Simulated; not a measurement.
# Ba3In2Br2Ir5, PBE with spin-orbit coupling: a self-consistent calculation at fixed positions

Program: an electronic-structure code (development build), plane waves with its own PAW datasets. The cell is a known structure type with other elements put in, at an estimated volume. It was generated, and needn't be a real material.

## Input

Lengths are in Å, energies in eV and positions fractional. Keys for the starting density, mixing and convergence are left out.

```yaml
crystal:
  lattice:
    - [0.0, 4.420198, 0.0]
    - [4.420198, 0.0, 0.0]
    - [2.210099, 2.210099, -13.430771]
  atoms:
    - { symbol: Ba, position: [0.5, 0.5, 0.0] }
    - { symbol: Ba, position: [0.3448, 0.3448, 0.3104] }
    - { symbol: Ba, position: [0.6552, 0.6552, 0.6896] }
    - { symbol: In, position: [0.0794, 0.0794, 0.8412] }
    - { symbol: In, position: [0.9206, 0.9206, 0.1588] }
    - { symbol: Br, position: [0.2048, 0.2048, 0.5904] }
    - { symbol: Br, position: [0.7952, 0.7952, 0.4096] }
    - { symbol: Ir, position: [0.5896, 0.0896, 0.8208] }
    - { symbol: Ir, position: [0.0896, 0.5896, 0.8208] }
    - { symbol: Ir, position: [0.4104, 0.9104, 0.1792] }
    - { symbol: Ir, position: [0.9104, 0.4104, 0.1792] }
    - { symbol: Ir, position: [0.0, 0.0, 0.0] }
kpoints:
  mp_grid: { grid: [4, 4, 2], shift: [0.5, 0.5, 0.0] }
magnetization:
  noncollinear: true
  spin_orbit: true
scf:
  occupations: { method: gaussian, width: 0.1857 }
hamiltonian:
  pseudopotentials: { kind: paw_fr }
  xc: pbe
basis:
  ecutwfc: 420
```

## Result

- Free energy: -94448.8622 eV per cell, -7870.7385 eV per atom (its zero depends on the PAW datasets)
- Energy extrapolated to zero smearing: -94448.7796 eV per cell
- Valence electrons: 155
- k-points at the start of the run: 12
- Spin: spinor wavefunctions, with every site's spin moment under 0.01 μB

Electrons near each atom are the smooth valence density's integral over a sphere (radii in Å: Ba 1.40, In 1.40, Br 1.40, Ir 1.40). The spheres may overlap, only waves up to 11 Å⁻¹ are summed, and the values aren't ionic charges.

| Atom | Electrons |
|---|---|
| Ba 1 | 7.54 |
| Ba 2 | 7.61 |
| Ba 3 | 7.61 |
| In 4 | 13.62 |
| In 5 | 13.62 |
| Br 6 | 6.06 |
| Br 7 | 6.06 |
| Ir 8 | 16.51 |
| Ir 9 | 16.51 |
| Ir 10 | 16.51 |
| Ir 11 | 16.51 |
| Ir 12 | 16.63 |

Long-wave Fourier components of the smooth valence density, as its integral over the cell times exp(-iG·r), in electrons:

| h k l | d, Å | Re | Im |
|---|---|---|---|
| 0 0 1 | 13.431 | 49.7 | 0.00 |
| 0 0 2 | 6.715 | -30.9 | 0.00 |
| 0 0 3 | 4.477 | -39.9 | 0.00 |
| 0 1 0 | 4.362 | 20.5 | 0.00 |
| 0 1 1 | 4.362 | 20.5 | 0.00 |
| 1 0 0 | 4.362 | 20.5 | 0.00 |
| 1 0 1 | 4.362 | 20.5 | 0.00 |
| 0 1 2 | 3.963 | 12.3 | 0.00 |
| 0 1 -1 | 3.963 | 12.3 | 0.00 |
| 1 0 2 | 3.963 | 12.3 | 0.00 |
| 1 0 -1 | 3.963 | 12.3 | 0.00 |
| 0 1 3 | 3.413 | -0.59 | 0.00 |
| 0 1 -2 | 3.413 | -0.59 | 0.00 |
| 1 0 3 | 3.413 | -0.59 | 0.00 |

This state isn't known to be the ground state.
